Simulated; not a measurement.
# Lu2Si2Al, a composed functional: a self-consistent calculation at fixed positions

Program: an electronic-structure code (development build), plane waves with its own PAW datasets. The cell is disordered. It was generated, and needn't be a real material.

## Input

Lengths are in Å, energies in eV and positions fractional. Keys for the starting density, mixing and convergence are left out.

```yaml
crystal:
  lattice:
    - [4.102653, -0.196623, -0.86563]
    - [-0.066437, 5.159938, -0.780213]
    - [-0.106113, -0.276267, 4.678193]
  atoms:
    - { symbol: Lu, position: [0.517429, 0.511508, 0.285842] }
    - { symbol: Lu, position: [0.139009, 0.780738, 0.782542] }
    - { symbol: Si, position: [0.914736, 0.331769, 0.910746] }
    - { symbol: Si, position: [0.74101, 0.017708, 0.125835] }
    - { symbol: Al, position: [0.324991, 0.034355, 0.382532] }
kpoints:
  mp_grid: { grid: [5, 4, 4], shift: [0.5, 0.0, 0.5] }
magnetization:
  spin_polarized: false
scf:
  occupations: { method: gaussian, width: 0.0254 }
  lower_state_search: "off"
hamiltonian:
  pseudopotentials: { kind: paw }
  xc: { exchange: r2scan, correlation: pbe }
basis:
  ecutwfc: 500
```

## Result

- Free energy: -31300.4399 eV per cell, -6260.0880 eV per atom (its zero depends on the PAW datasets)
- Energy extrapolated to zero smearing: -31300.4397 eV per cell
- Valence electrons: 61
- k-points at the start of the run: 40
- Spin: not polarised

Electrons near each atom are the smooth valence density's integral over a sphere (radii in Å: Lu 1.40, Si 1.40, Al 1.40). The spheres may overlap, only waves up to 11 Å⁻¹ are summed, and the values aren't ionic charges.

| Atom | Electrons |
|---|---|
| Lu 1 | 23.09 |
| Lu 2 | 23.11 |
| Si 3 | 3.47 |
| Si 4 | 3.74 |
| Al 5 | 2.44 |

Long-wave Fourier components of the smooth valence density, as its integral over the cell times exp(-iG·r), in electrons:

| h k l | d, Å | Re | Im |
|---|---|---|---|
| 0 1 0 | 5.090 | -14.2 | 19.7 |
| 0 0 1 | 4.456 | 2.18 | -1.38 |
| 1 0 0 | 4.077 | -5.98 | -11.1 |
| 0 1 -1 | 3.790 | 21.4 | -17.7 |
| 1 0 -1 | 3.440 | -8.06 | -31.6 |
| 1 -1 0 | 3.311 | 4.90 | -13.4 |
| 1 1 0 | 3.067 | 32.1 | 4.76 |
| 0 1 1 | 3.039 | -10.7 | 21.0 |
| 1 1 -1 | 2.997 | 9.53 | 4.26 |
| 1 -1 -1 | 2.723 | -18.0 | 24.4 |
| 1 0 1 | 2.707 | 20.3 | 24.4 |
| 1 -1 1 | 2.597 | 5.55 | -26.4 |
| 0 2 0 | 2.545 | 1.32 | 4.14 |
| 0 2 -1 | 2.454 | 1.99 | 30.4 |

This state isn't known to be the ground state.
